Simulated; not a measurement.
# NPCOH4, a composed functional: a self-consistent calculation at fixed positions

Program: an electronic-structure code (development build), plane waves with its own PAW datasets. The system is an isolated atom, molecule or cluster in a periodic box.

## Input

Lengths are in Å, energies in eV and positions fractional. Keys for the starting density, mixing and convergence are left out.

```yaml
crystal:
  lattice:
    - [14.098526, 0.0, 0.0]
    - [0.0, 12.580192, 0.0]
    - [0.0, 0.0, 14.865292]
  atoms:
    - { symbol: "N", position: [0.510809706, 0.504227756, 0.59607857] }
    - { symbol: P, position: [0.416388616, 0.503169798, 0.506045407] }
    - { symbol: C, position: [0.444592857, 0.531343665, 0.411108779] }
    - { symbol: O, position: [0.594350127, 0.497188373, 0.547604849] }
    - { symbol: H, position: [0.510268361, 0.433582423, 0.633068075] }
    - { symbol: H, position: [0.386887969, 0.539560837, 0.366931925] }
    - { symbol: H, position: [0.514660987, 0.56038956, 0.3943556] }
    - { symbol: H, position: [0.613112031, 0.566417577, 0.541172072] }
kpoints:
  mp_grid: { grid: [1, 1, 1], shift: [0.0, 0.0, 0.0] }
magnetization:
  spin_polarized: false
scf:
  occupations: { method: gaussian, width: 0.0536 }
  lower_state_search: "off"
hamiltonian:
  pseudopotentials: { kind: paw }
  xc: { exchange: r2scan, correlation: pbe }
basis:
  ecutwfc: 500
```

## Result

- Free energy: -2024.3777 eV per cell, -253.0472 eV per atom (its zero depends on the PAW datasets)
- Energy extrapolated to zero smearing: -2024.3777 eV per cell
- Valence electrons: 24
- k-points at the start of the run: 1
- Spin: not polarised

Electrons near each atom are the smooth valence density's integral over a sphere (radii in Å: N 1.02, P 1.39, C 1.06, O 0.95, H 0.66). The spheres may overlap, only waves up to 11 Å⁻¹ are summed, and the values aren't ionic charges.

| Atom | Electrons |
|---|---|
| N 1 | 5.38 |
| P 2 | 5.46 |
| C 3 | 4.64 |
| O 4 | 6.08 |
| H 5 | 0.92 |
| H 6 | 0.90 |
| H 7 | 0.87 |
| H 8 | 1.21 |

Long-wave Fourier components of the smooth valence density, as its integral over the cell times exp(-iG·r), in electrons:

| h k l | d, Å | Re | Im |
|---|---|---|---|
| 0 0 1 | 14.865 | -20.9 | 2.33 |
| 1 0 0 | 14.098 | -21.0 | 0.00 |
| 0 1 0 | 12.580 | -22.9 | 1.41 |
| 1 0 1 | 10.229 | 15.8 | -2.36 |
| 1 0 -1 | 10.229 | 20.5 | 1.96 |
| 0 1 1 | 9.603 | 20.8 | -3.50 |
| 0 1 -1 | 9.603 | 19.1 | 1.15 |
| 1 1 0 | 9.387 | 20.4 | -1.36 |
| 1 -1 0 | 9.387 | 19.7 | 1.13 |
| 1 1 1 | 7.937 | -16.1 | 3.25 |
| 1 1 -1 | 7.937 | -19.1 | -0.58 |
| 1 -1 1 | 7.937 | -14.1 | 1.64 |
| 1 -1 -1 | 7.937 | -20.1 | -3.14 |
| 0 0 2 | 7.433 | 13.1 | -4.16 |

This state isn't known to be the ground state.
